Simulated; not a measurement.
# Cs2Al6Mn2, a composed functional: a self-consistent calculation at fixed positions

Program: an electronic-structure code (development build), plane waves with its own PAW datasets. The cell is a known structure type with other elements put in, at an estimated volume. It was generated, and needn't be a real material.

## Input

Lengths are in Å, energies in eV and positions fractional. Keys for the starting density, mixing and convergence are left out.

```yaml
crystal:
  lattice:
    - [6.6268, 0.0, 0.0]
    - [-3.3134, 5.738979, 0.0]
    - [0.0, 0.0, 5.629948]
  atoms:
    - { symbol: Cs, position: [0.3333, 0.6667, 0.75] }
    - { symbol: Cs, position: [0.6666, 0.3333, 0.25] }
    - { symbol: Al, position: [0.1653, 0.8347, 0.25] }
    - { symbol: Al, position: [0.3306, 0.1653, 0.75] }
    - { symbol: Al, position: [0.1653, 0.3306, 0.25] }
    - { symbol: Al, position: [0.8347, 0.1653, 0.75] }
    - { symbol: Al, position: [0.6694, 0.8347, 0.25] }
    - { symbol: Al, position: [0.8347, 0.6694, 0.75] }
    - { symbol: Mn, position: [0.0, 0.0, 0.0] }
    - { symbol: Mn, position: [0.0, 0.0, 0.5] }
kpoints:
  mp_grid: { grid: [3, 3, 3], shift: [0.0, 0.0, 0.5] }
magnetization:
  spin_polarized: false
scf:
  occupations: { method: fermi_dirac }
  lower_state_search: "off"
hamiltonian:
  pseudopotentials: { kind: paw }
  xc: { exchange: r2scan, correlation: pbe }
basis:
  ecutwfc: 500
```

## Result

- Free energy: -22413.8230 eV per cell, -2241.3823 eV per atom (its zero depends on the PAW datasets)
- Energy extrapolated to zero smearing: -22413.7150 eV per cell
- Valence electrons: 66
- k-points at the start of the run: 8
- Spin: not polarised

Electrons near each atom are the smooth valence density's integral over a sphere (radii in Å: Cs 1.40, Al 1.40, Mn 1.40). The spheres may overlap, only waves up to 11 Å⁻¹ are summed, and the values aren't ionic charges.

| Atom | Electrons |
|---|---|
| Cs 1 | 6.82 |
| Cs 2 | 6.82 |
| Al 3 | 2.08 |
| Al 4 | 2.08 |
| Al 5 | 2.08 |
| Al 6 | 2.08 |
| Al 7 | 2.08 |
| Al 8 | 2.08 |
| Mn 9 | 15.02 |
| Mn 10 | 15.02 |

Long-wave Fourier components of the smooth valence density, as its integral over the cell times exp(-iG·r), in electrons:

| h k l | d, Å | Re | Im |
|---|---|---|---|
| 0 1 0 | 5.739 | 22.8 | 0.00 |
| 1 0 0 | 5.739 | 22.8 | 0.00 |
| 1 -1 0 | 5.739 | 22.8 | 0.00 |
| 0 1 1 | 4.019 | -6.18 | 0.00 |
| 0 1 -1 | 4.019 | 6.18 | 0.00 |
| 1 0 1 | 4.019 | 6.18 | 0.00 |
| 1 0 -1 | 4.019 | -6.18 | 0.00 |
| 1 -1 1 | 4.019 | -6.18 | 0.00 |
| 1 -1 -1 | 4.019 | 6.18 | 0.00 |
| 1 1 0 | 3.313 | 28.1 | 0.00 |
| 1 -2 0 | 3.313 | 28.1 | 0.00 |
| 2 -1 0 | 3.313 | 28.1 | 0.00 |
| 0 2 0 | 2.869 | 16.1 | 0.00 |
| 2 0 0 | 2.869 | 16.1 | 0.00 |

This state isn't known to be the ground state.
